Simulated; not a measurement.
# Sb2Ti6, r2SCAN: a self-consistent calculation at fixed positions

Program: an electronic-structure code (development build), plane waves with its own PAW datasets. The cell is a known structure type with other elements put in, at an estimated volume. It was generated, and needn't be a real material.

## Input

Lengths are in Å, energies in eV and positions fractional. Keys for the starting density, mixing and convergence are left out.

```yaml
crystal:
  lattice:
    - [4.99933692, 0.0, 0.0]
    - [0.0, 4.99933692, 0.0]
    - [0.0, 0.0, 4.99933692]
  atoms:
    - { symbol: Sb, position: [0.0, 0.0, 0.0] }
    - { symbol: Sb, position: [0.5, 0.5, 0.5] }
    - { symbol: Ti, position: [0.25, 0.0, 0.5] }
    - { symbol: Ti, position: [0.5, 0.75, 0.0] }
    - { symbol: Ti, position: [0.75, 0.0, 0.5] }
    - { symbol: Ti, position: [0.5, 0.25, 0.0] }
    - { symbol: Ti, position: [0.0, 0.5, 0.75] }
    - { symbol: Ti, position: [0.0, 0.5, 0.25] }
kpoints:
  mp_grid: { grid: [4, 4, 4], shift: [0.0, 0.0, 0.0] }
magnetization:
  spin_polarized: false
scf:
  occupations: { method: fermi_dirac }
  lower_state_search: "off"
hamiltonian:
  pseudopotentials: { kind: paw }
  xc: r2scan
basis:
  ecutwfc: 500
```

## Result

- Free energy: -28027.2962 eV per cell, -3503.4120 eV per atom (its zero depends on the PAW datasets)
- Energy extrapolated to zero smearing: -28027.1148 eV per cell
- Valence electrons: 102
- k-points at the start of the run: 10
- Spin: not polarised

Electrons near each atom are the smooth valence density's integral over a sphere (radii in Å: Sb 1.40, Ti 1.40). The spheres may overlap, only waves up to 11 Å⁻¹ are summed, and the values aren't ionic charges.

| Atom | Electrons |
|---|---|
| Sb 1 | 13.64 |
| Sb 2 | 13.64 |
| Ti 3 | 11.25 |
| Ti 4 | 11.25 |
| Ti 5 | 11.25 |
| Ti 6 | 11.25 |
| Ti 7 | 11.25 |
| Ti 8 | 11.25 |

Long-wave Fourier components of the smooth valence density, as its integral over the cell times exp(-iG·r), in electrons:

| h k l | d, Å | Re | Im |
|---|---|---|---|
| 0 1 1 | 3.535 | 3.50 | 0.00 |
| 0 1 -1 | 3.535 | 3.50 | 0.00 |
| 1 0 1 | 3.535 | 3.50 | 0.00 |
| 1 0 -1 | 3.535 | 3.50 | 0.00 |
| 1 1 0 | 3.535 | 3.50 | 0.00 |
| 1 -1 0 | 3.535 | 3.50 | 0.00 |
| 0 0 2 | 2.500 | 27.6 | 0.00 |
| 0 2 0 | 2.500 | 27.6 | 0.00 |
| 2 0 0 | 2.500 | 27.6 | 0.00 |
| 0 1 2 | 2.236 | 21.9 | 0.00 |
| 0 1 -2 | 2.236 | 21.9 | 0.00 |
| 0 2 1 | 2.236 | -21.9 | 0.00 |
| 0 2 -1 | 2.236 | -21.9 | 0.00 |
| 1 0 2 | 2.236 | -21.9 | 0.00 |

This state isn't known to be the ground state.
